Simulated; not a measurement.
# O2S2La2Cu2, r2SCAN: a self-consistent calculation at fixed positions

Program: an electronic-structure code (development build), plane waves with its own PAW datasets. The cell is strained, with displaced atoms. It was generated, and needn't be a real material.

## Input

Lengths are in Å, energies in eV and positions fractional. Keys for the starting density, mixing and convergence are left out.

```yaml
crystal:
  lattice:
    - [3.977759, 0.027611, 0.02843]
    - [0.027611, 3.948161, -0.009688]
    - [0.060594, -0.020648, 8.516081]
  atoms:
    - { symbol: O, position: [0.271327, 0.786916, 0.990888] }
    - { symbol: O, position: [0.736481, 0.219762, 0.00554] }
    - { symbol: S, position: [0.225701, 0.225347, 0.668606] }
    - { symbol: S, position: [0.739036, 0.771606, 0.346967] }
    - { symbol: La, position: [0.268772, 0.290961, 0.157784] }
    - { symbol: La, position: [0.786008, 0.753056, 0.858806] }
    - { symbol: Cu, position: [0.205962, 0.806257, 0.49449] }
    - { symbol: Cu, position: [0.772734, 0.227829, 0.499883] }
kpoints:
  mp_grid: { grid: [5, 5, 2], shift: [0.5, 0.0, 0.0] }
magnetization:
  spin_polarized: false
scf:
  occupations: { method: fermi_dirac }
  lower_state_search: "off"
hamiltonian:
  pseudopotentials: { kind: paw }
  xc: r2scan
basis:
  ecutwfc: 500
```

## Result

- Free energy: -28752.7768 eV per cell, -3594.0971 eV per atom (its zero depends on the PAW datasets)
- Energy extrapolated to zero smearing: -28752.7768 eV per cell
- Valence electrons: 84
- k-points at the start of the run: 26
- Spin: not polarised

Electrons near each atom are the smooth valence density's integral over a sphere (radii in Å: O 0.95, S 1.32, La 1.40, Cu 1.40). The spheres may overlap, only waves up to 11 Å⁻¹ are summed, and the values aren't ionic charges.

| Atom | Electrons |
|---|---|
| O 1 | 5.77 |
| O 2 | 5.77 |
| S 3 | 5.49 |
| S 4 | 5.55 |
| La 5 | 8.24 |
| La 6 | 8.37 |
| Cu 7 | 18.81 |
| Cu 8 | 18.76 |

Long-wave Fourier components of the smooth valence density, as the integral over the cell of the density times exp(-iG·r), in electrons:

| h k l | d, Å | Re | Im |
|---|---|---|---|
| 0 0 1 | 8.515 | -19.4 | -0.77 |
| 0 0 2 | 4.258 | 36.2 | 2.17 |
| 1 0 0 | 3.977 | 6.57 | 0.41 |
| 0 1 0 | 3.948 | 9.77 | -0.68 |
| 1 0 1 | 3.623 | -9.94 | 1.65 |
| 0 1 -1 | 3.588 | -4.22 | -0.06 |
| 1 0 -1 | 3.584 | -4.82 | -2.23 |
| 0 1 1 | 3.575 | -9.15 | 2.18 |
| 1 0 2 | 2.927 | -5.07 | 2.68 |
| 0 1 -2 | 2.902 | 22.2 | -1.07 |
| 0 1 2 | 2.888 | -4.24 | 1.60 |
| 1 0 -2 | 2.886 | 14.5 | 0.65 |
| 0 0 3 | 2.838 | -21.8 | -0.86 |
| 1 1 0 | 2.822 | 25.2 | 0.10 |

This state isn't known to be the ground state.
